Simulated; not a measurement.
# F2, a composed functional: a self-consistent calculation at fixed positions

Program: an electronic-structure code (development build), plane waves with its own PAW datasets. The system is an isolated atom, molecule or cluster in a periodic box.

## Input

Lengths are in Å, energies in eV and positions fractional. Keys for the starting density, mixing and convergence are left out.

```yaml
crystal:
  lattice:
    - [10.252505, 0.0, 0.0]
    - [0.0, 10.862191, 0.0]
    - [0.0, 0.0, 11.700637]
  atoms:
    - { symbol: F, position: [0.332382, 0.060047, 0.985058] }
    - { symbol: F, position: [0.468928, 0.069703, 0.995381] }
kpoints:
  mp_grid: { grid: [1, 1, 1], shift: [0.0, 0.0, 0.0] }
magnetization:
  spin_polarized: false
scf:
  occupations: { method: cold, width: 0.0413 }
  lower_state_search: "off"
hamiltonian:
  pseudopotentials: { kind: paw }
  xc: { exchange: r2scan, correlation: pbe }
basis:
  ecutwfc: 500
```

## Result

- Free energy: -1613.6924 eV per cell, -806.8462 eV per atom (its zero depends on the PAW datasets)
- Energy extrapolated to zero smearing: -1613.6924 eV per cell
- Valence electrons: 14
- k-points at the start of the run: 1
- Spin: not polarised

Electrons near each atom are the smooth valence density's integral over a sphere (radii in Å: F 0.96). The spheres may overlap, only waves up to 11 Å⁻¹ are summed, and the values aren't ionic charges.

| Atom | Electrons |
|---|---|
| F 1 | 6.64 |
| F 2 | 6.64 |

Long-wave Fourier components of the smooth valence density, as its integral over the cell times exp(-iG·r), in electrons:

| h k l | d, Å | Re | Im |
|---|---|---|---|
| 0 0 1 | 11.701 | 13.7 | 0.84 |
| 0 1 0 | 10.862 | 12.5 | -5.42 |
| 1 0 0 | 10.252 | -10.1 | -7.27 |
| 0 1 1 | 7.961 | 12.6 | -4.54 |
| 0 1 -1 | 7.961 | 12.0 | -6.06 |
| 1 0 1 | 7.711 | -9.29 | -7.60 |
| 1 0 -1 | 7.711 | -10.4 | -6.59 |
| 1 1 0 | 7.456 | -11.7 | -2.57 |
| 1 -1 0 | 7.456 | -6.31 | -10.6 |
| 1 1 1 | 6.288 | -11.1 | -3.17 |
| 1 1 -1 | 6.288 | -11.8 | -1.84 |
| 1 -1 1 | 6.288 | -5.47 | -10.6 |
| 1 -1 -1 | 6.288 | -6.90 | -10.1 |
| 0 0 2 | 5.850 | 12.8 | 1.58 |

This state isn't known to be the ground state.
